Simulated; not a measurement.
# FeNbF6, PBE +U: a self-consistent calculation at fixed positions

Program: an electronic-structure code (development build), plane waves with its own PAW datasets. The cell is a known structure type with other elements put in, at an estimated volume. It was generated, and needn't be a real material.

## Input

Lengths are in Å, energies in eV and positions fractional. Keys for the starting density, mixing and convergence are left out.

```yaml
crystal:
  lattice:
    - [5.292542, 0.0, 0.0]
    - [-2.646271, 4.583479, 0.0]
    - [0.0, -3.055649, 4.717262]
  atoms:
    - { symbol: Fe, position: [0.5, 0.0, 0.5], spin: 4.0 }
    - { symbol: Nb, position: [0.0, 0.0, 0.0], spin: -1.0 }
    - { symbol: F, position: [0.3427, 0.4819, 0.2427], spin: 0.0 }
    - { symbol: F, position: [0.7608, 0.1035, 0.2427], spin: 0.0 }
    - { symbol: F, position: [0.1392, 0.9, 0.2427], spin: 0.0 }
    - { symbol: F, position: [0.6573, 0.5181, 0.7573], spin: 0.0 }
    - { symbol: F, position: [0.2392, 0.8965, 0.7573], spin: 0.0 }
    - { symbol: F, position: [0.8608, 0.1, 0.7573], spin: 0.0 }
kpoints:
  mp_grid: { grid: [4, 5, 4], shift: [0.0, 0.0, 0.0] }
magnetization:
  spin_polarized: true
scf:
  occupations: { method: tetrahedron }
hamiltonian:
  pseudopotentials: { kind: paw }
  xc: pbe
  hubbard:
    projectors: all-electron-ortho-atomic
    sites:
      - { species: Fe, l: d, u: 5.88, j: 0.6 }
      - { species: Nb, l: d, u: 4.04, j: 0.63 }
    double_counting: amf
basis:
  ecutwfc: 420
```

## Result

- Free energy: -13892.1871 eV per cell, -1736.5234 eV per atom (its zero depends on the PAW datasets)
- Valence electrons: 71
- k-points at the start of the run: 42
- Spin: collinear
- Total spin moment of the cell: about -1.0 μB

Electrons near each atom are the smooth valence density's integral over a sphere (radii in Å: Fe 1.40, Nb 1.40, F 0.96). The spheres may overlap, only waves up to 11 Å⁻¹ are summed, and the values aren't ionic charges. The spin moments are the program's own, from other spheres that don't overlap.

| Atom | Electrons | Spin moment, μB |
|---|---|---|
| Fe 1 | 15.27 | -0.01 |
| Nb 2 | 12.18 | -0.43 |
| F 3 | 6.77 | -0.03 |
| F 4 | 6.77 | -0.02 |
| F 5 | 6.78 | -0.04 |
| F 6 | 6.77 | -0.03 |
| F 7 | 6.77 | -0.02 |
| F 8 | 6.78 | -0.04 |

Long-wave Fourier components of the smooth valence density, as its integral over the cell times exp(-iG·r), in electrons:

| h k l | d, Å | Re | Im |
|---|---|---|---|
| 0 0 1 | 4.717 | -2.29 | 0.00 |
| 0 1 -1 | 4.361 | -2.20 | 0.00 |
| 1 0 0 | 4.361 | -2.18 | 0.00 |
| 1 -1 0 | 4.361 | -2.12 | 0.00 |
| 0 1 0 | 3.847 | 28.2 | 0.00 |
| 1 0 -1 | 3.847 | 28.2 | 0.00 |
| 1 -1 1 | 3.847 | 28.1 | 0.00 |
| 0 1 -2 | 2.801 | 10.7 | 0.00 |
| 1 0 1 | 2.801 | 10.7 | 0.00 |
| 1 -1 -1 | 2.801 | 10.9 | 0.00 |
| 1 1 -1 | 2.646 | 2.96 | 0.00 |
| 1 -2 1 | 2.646 | 2.99 | 0.00 |
| 2 -1 0 | 2.646 | 2.97 | 0.00 |
| 0 1 1 | 2.408 | -5.60 | 0.00 |

This state isn't known to be the ground state.
